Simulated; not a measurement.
# BaDy2WO5, a composed functional: a self-consistent calculation at fixed positions

Program: an electronic-structure code (development build), plane waves with its own PAW datasets. The cell is a crystal's, with a point defect. It was generated, and needn't be a real material.

## Input

Lengths are in Å, energies in eV and positions fractional. Keys for the starting density, mixing and convergence are left out.

```yaml
crystal:
  lattice:
    - [0.000426, 6.025047, 0.007513]
    - [3.921799, 0.000276, -0.009228]
    - [1.97526, 3.005202, -5.999728]
  atoms:
    - { symbol: Ba, position: [0.997637, 0.019126, 0.994712] }
    - { symbol: Dy, position: [0.711533, 0.225425, 0.585169] }
    - { symbol: Dy, position: [0.302063, 0.808069, 0.41267] }
    - { symbol: W, position: [0.505103, 0.485391, 0.988548] }
    - { symbol: O, position: [0.499676, 0.004271, 0.990616] }
    - { symbol: O, position: [0.107476, 0.361614, 0.294263] }
    - { symbol: O, position: [0.611741, 0.338679, 0.29914] }
    - { symbol: O, position: [0.904239, 0.658892, 0.697159] }
    - { symbol: O, position: [0.414725, 0.651051, 0.694489] }
kpoints:
  mp_grid: { grid: [4, 5, 3], shift: [0.5, 0.0, 0.0] }
magnetization:
  spin_polarized: false
scf:
  occupations: { method: fermi_dirac }
  lower_state_search: "off"
hamiltonian:
  pseudopotentials: { kind: paw }
  xc:
    exchange: { pbe: { weight: 1.0, kappa: 0.837, mu: 0.2216 } }
    correlation: pbe
total_charge: -1
basis:
  ecutwfc: 420
```

## Result

- Free energy: -40386.2857 eV per cell, -4487.3651 eV per atom (its zero depends on the PAW datasets)
- Energy extrapolated to zero smearing: -40385.5172 eV per cell
- Valence electrons: 95
- k-points at the start of the run: 30
- Spin: not polarised

Electrons near each atom are the smooth valence density's integral over a sphere (radii in Å: Ba 1.40, Dy 1.40, W 1.40, O 0.95). The spheres may overlap, only waves up to 11 Å⁻¹ are summed, and the values aren't ionic charges.

| Atom | Electrons |
|---|---|
| Ba 1 | 7.41 |
| Dy 2 | 18.11 |
| Dy 3 | 18.06 |
| W 4 | 12.77 |
| O 5 | 5.85 |
| O 6 | 5.61 |
| O 7 | 5.62 |
| O 8 | 5.62 |
| O 9 | 5.64 |

Long-wave Fourier components of the smooth valence density, as its integral over the cell times exp(-iG·r), in electrons:

| h k l | d, Å | Re | Im |
|---|---|---|---|
| 0 0 1 | 5.999 | -12.3 | 1.03 |
| 1 0 0 | 5.390 | -19.4 | 1.29 |
| 1 0 1 | 5.379 | -18.4 | -0.63 |
| 0 1 1 | 3.733 | -3.25 | -2.63 |
| 0 1 0 | 3.723 | -3.53 | -2.15 |
| 1 0 -1 | 3.336 | 11.7 | 0.15 |
| 1 0 2 | 3.328 | 10.6 | -1.90 |
| 1 1 1 | 3.287 | -19.2 | 4.41 |
| 1 -1 0 | 3.287 | -20.1 | -2.26 |
| 2 0 1 | 3.013 | 22.6 | 0.30 |
| 0 0 2 | 2.999 | 12.5 | 1.30 |
| 1 -1 -1 | 2.889 | 26.6 | -0.91 |
| 1 1 2 | 2.886 | 26.7 | -2.26 |
| 1 1 0 | 2.880 | 26.6 | -2.48 |

This state isn't known to be the ground state.
